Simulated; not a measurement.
# Mo4Si2, PBE: a self-consistent calculation at fixed positions

Program: an electronic-structure code (development build), plane waves with its own PAW datasets. The cell is a known structure type with other elements put in, at an estimated volume. It was generated, and needn't be a real material.

## Input

Lengths are in Å, energies in eV and positions fractional. Keys for the starting density, mixing and convergence are left out.

```yaml
crystal:
  lattice:
    - [-2.971842, 2.971842, 2.53895]
    - [2.971842, -2.971842, 2.53895]
    - [2.971842, 2.971842, -2.53895]
  atoms:
    - { symbol: Mo, position: [0.6697, 0.1697, 0.8394] }
    - { symbol: Mo, position: [0.1697, 0.3303, 0.5] }
    - { symbol: Mo, position: [0.3303, 0.8303, 0.1606] }
    - { symbol: Mo, position: [0.8303, 0.6697, 0.5] }
    - { symbol: Si, position: [0.25, 0.25, 0.0] }
    - { symbol: Si, position: [0.75, 0.75, 0.0] }
kpoints:
  mp_grid: { grid: [5, 5, 4], shift: [0.5, 0.5, 0.0] }
magnetization:
  spin_polarized: false
scf:
  occupations: { method: fermi_dirac }
  lower_state_search: "off"
hamiltonian:
  pseudopotentials: { kind: paw }
  xc: pbe
basis:
  ecutwfc: 420
```

## Result

- Free energy: -21097.4087 eV per cell, -3516.2348 eV per atom (its zero depends on the PAW datasets)
- Energy extrapolated to zero smearing: -21097.3330 eV per cell
- Valence electrons: 64
- k-points at the start of the run: 33
- Spin: not polarised

Electrons near each atom are the smooth valence density's integral over a sphere (radii in Å: Mo 1.40, Si 1.40). The spheres may overlap, only waves up to 11 Å⁻¹ are summed, and the values aren't ionic charges.

| Atom | Electrons |
|---|---|
| Mo 1 | 12.74 |
| Mo 2 | 12.74 |
| Mo 3 | 12.74 |
| Mo 4 | 12.74 |
| Si 5 | 4.24 |
| Si 6 | 4.24 |

Long-wave Fourier components of the smooth valence density, as its integral over the cell times exp(-iG·r), in electrons:

| h k l | d, Å | Re | Im |
|---|---|---|---|
| 0 0 1 | 4.203 | -5.27 | 0.00 |
| 1 -1 0 | 4.203 | -5.27 | 0.00 |
| 1 -1 1 | 2.972 | -14.2 | 0.00 |
| 1 -1 -1 | 2.972 | -14.2 | 0.00 |
| 1 1 -1 | 2.539 | 24.0 | 0.00 |
| 2 -1 0 | 2.355 | 16.7 | 0.00 |
| 0 1 1 | 2.355 | 16.7 | 0.00 |
| 0 1 -2 | 2.355 | -16.7 | 0.00 |
| 1 0 1 | 2.355 | -16.7 | 0.00 |
| 1 0 -2 | 2.355 | 16.7 | 0.00 |
| 1 -2 0 | 2.355 | -16.7 | 0.00 |
| 1 -2 1 | 2.355 | 16.7 | 0.00 |
| 2 -1 -1 | 2.355 | -16.7 | 0.00 |
| 0 2 -1 | 2.173 | -5.08 | 0.00 |

This state isn't known to be the ground state.
